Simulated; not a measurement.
# YOs2Si2, PBE: a self-consistent calculation at fixed positions

Program: an electronic-structure code (development build), plane waves with its own PAW datasets. The cell is strained, with displaced atoms. It was generated, and needn't be a real material.

## Input

Lengths are in Å, energies in eV and positions fractional. Keys for the starting density, mixing and convergence are left out.

```yaml
crystal:
  lattice:
    - [-0.120884, 4.168213, 0.062218]
    - [4.268953, -0.120884, 0.072114]
    - [1.989539, 1.950764, -4.766521]
  atoms:
    - { symbol: "Y", position: [0.014471, 0.983632, 0.996128] }
    - { symbol: Os, position: [0.738356, 0.246843, 0.483919] }
    - { symbol: Os, position: [0.261179, 0.757247, 0.48052] }
    - { symbol: Si, position: [0.382467, 0.36546, 0.223607] }
    - { symbol: Si, position: [0.613238, 0.638742, 0.778224] }
kpoints:
  mp_grid: { grid: [5, 5, 4], shift: [0.0, 0.5, 0.0] }
magnetization:
  spin_polarized: false
scf:
  occupations: { method: fermi_dirac }
  lower_state_search: "off"
hamiltonian:
  pseudopotentials: { kind: paw }
  xc: pbe
basis:
  ecutwfc: 420
```

## Result

- Free energy: -27891.9471 eV per cell, -5578.3894 eV per atom (its zero depends on the PAW datasets)
- Energy extrapolated to zero smearing: -27891.8884 eV per cell
- Valence electrons: 51
- k-points at the start of the run: 51
- Spin: not polarised

Electrons near each atom are the smooth valence density's integral over a sphere (radii in Å: Y 1.40, Os 1.40, Si 1.40). The spheres may overlap, only waves up to 11 Å⁻¹ are summed, and the values aren't ionic charges.

| Atom | Electrons |
|---|---|
| Y 1 | 8.88 |
| Os 2 | 14.94 |
| Os 3 | 14.92 |
| Si 4 | 4.14 |
| Si 5 | 3.88 |

Long-wave Fourier components of the smooth valence density, as its integral over the cell times exp(-iG·r), in electrons:

| h k l | d, Å | Re | Im |
|---|---|---|---|
| 0 0 1 | 4.830 | -16.6 | -2.68 |
| 0 1 0 | 3.951 | 5.05 | 0.73 |
| 1 0 0 | 3.866 | 2.27 | -0.66 |
| 0 1 1 | 3.849 | 2.95 | 0.87 |
| 1 0 1 | 3.779 | 5.12 | -0.31 |
| 1 -1 0 | 3.068 | -11.0 | -1.26 |
| 1 1 1 | 2.895 | -10.4 | -1.60 |
| 0 1 -1 | 2.614 | 4.55 | 0.41 |
| 1 -1 1 | 2.592 | 19.5 | 1.19 |
| 1 -1 -1 | 2.587 | 19.8 | -2.40 |
| 1 0 -1 | 2.586 | 6.20 | -0.63 |
| 1 1 0 | 2.535 | 19.0 | -0.10 |
| 0 1 2 | 2.526 | 4.68 | 0.66 |
| 1 0 2 | 2.509 | 3.89 | -0.34 |

This state isn't known to be the ground state.
